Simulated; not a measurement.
# Rb2O4, r2SCAN: a self-consistent calculation at fixed positions

Program: an electronic-structure code (development build), plane waves with its own PAW datasets. The cell is strained, with displaced atoms. It was generated, and needn't be a real material.

## Input

Lengths are in Å, energies in eV and positions fractional. Keys for the starting density, mixing and convergence are left out.

```yaml
crystal:
  lattice:
    - [-2.123285, 6.423309, 3.617915]
    - [4.220328, -0.000995, -0.014038]
    - [2.121294, 2.11735, -3.576103]
  atoms:
    - { symbol: Rb, position: [0.999201, 0.001665, 0.998438] }
    - { symbol: Rb, position: [0.500054, 0.999666, 0.501858] }
    - { symbol: O, position: [0.199856, 0.408529, 0.389588] }
    - { symbol: O, position: [0.701243, 0.408159, 0.88975] }
    - { symbol: O, position: [0.294194, 0.59943, 0.106557] }
    - { symbol: O, position: [0.798784, 0.600123, 0.596116] }
kpoints:
  mp_grid: { grid: [3, 5, 4], shift: [0.5, 0.0, 0.0] }
magnetization:
  spin_polarized: false
scf:
  occupations: { method: cold, width: 0.0118 }
  lower_state_search: "off"
hamiltonian:
  pseudopotentials: { kind: paw }
  xc: r2scan
basis:
  ecutwfc: 500
```

## Result

- Free energy: -8824.5703 eV per cell, -1470.7617 eV per atom (its zero depends on the PAW datasets)
- Energy extrapolated to zero smearing: -8824.5702 eV per cell
- Valence electrons: 42
- k-points at the start of the run: 31
- Spin: not polarised

Electrons near each atom are the smooth valence density's integral over a sphere (radii in Å: Rb 1.40, O 0.95). The spheres may overlap, only waves up to 11 Å⁻¹ are summed, and the values aren't ionic charges.

| Atom | Electrons |
|---|---|
| Rb 1 | 7.46 |
| Rb 2 | 7.46 |
| O 3 | 5.70 |
| O 4 | 5.62 |
| O 5 | 5.71 |
| O 6 | 5.62 |

Long-wave Fourier components of the smooth valence density, as the integral over the cell of the density times exp(-iG·r), in electrons:

| h k l | d, Å | Re | Im |
|---|---|---|---|
| 1 0 0 | 7.366 | 0.21 | 0.04 |
| 0 0 1 | 4.149 | -0.19 | -0.13 |
| 2 0 0 | 3.683 | -5.56 | -0.25 |
| 0 1 1 | 3.659 | 0.29 | 0.12 |
| 1 0 1 | 3.652 | -5.55 | -0.58 |
| 1 -1 0 | 3.649 | -0.16 | 0.05 |
| 1 -1 -1 | 3.646 | -5.54 | -0.03 |
| 0 1 0 | 3.625 | -5.60 | 0.36 |
| 1 0 -1 | 3.579 | 16.6 | -0.08 |
| 2 -1 0 | 3.002 | 25.7 | 0.84 |
| 1 1 1 | 3.001 | 25.7 | 0.19 |
| 2 -1 -1 | 2.980 | -0.36 | 0.33 |
| 1 1 0 | 2.962 | -0.10 | 0.04 |
| 2 0 1 | 2.787 | -0.04 | 0.15 |

This state isn't known to be the ground state.
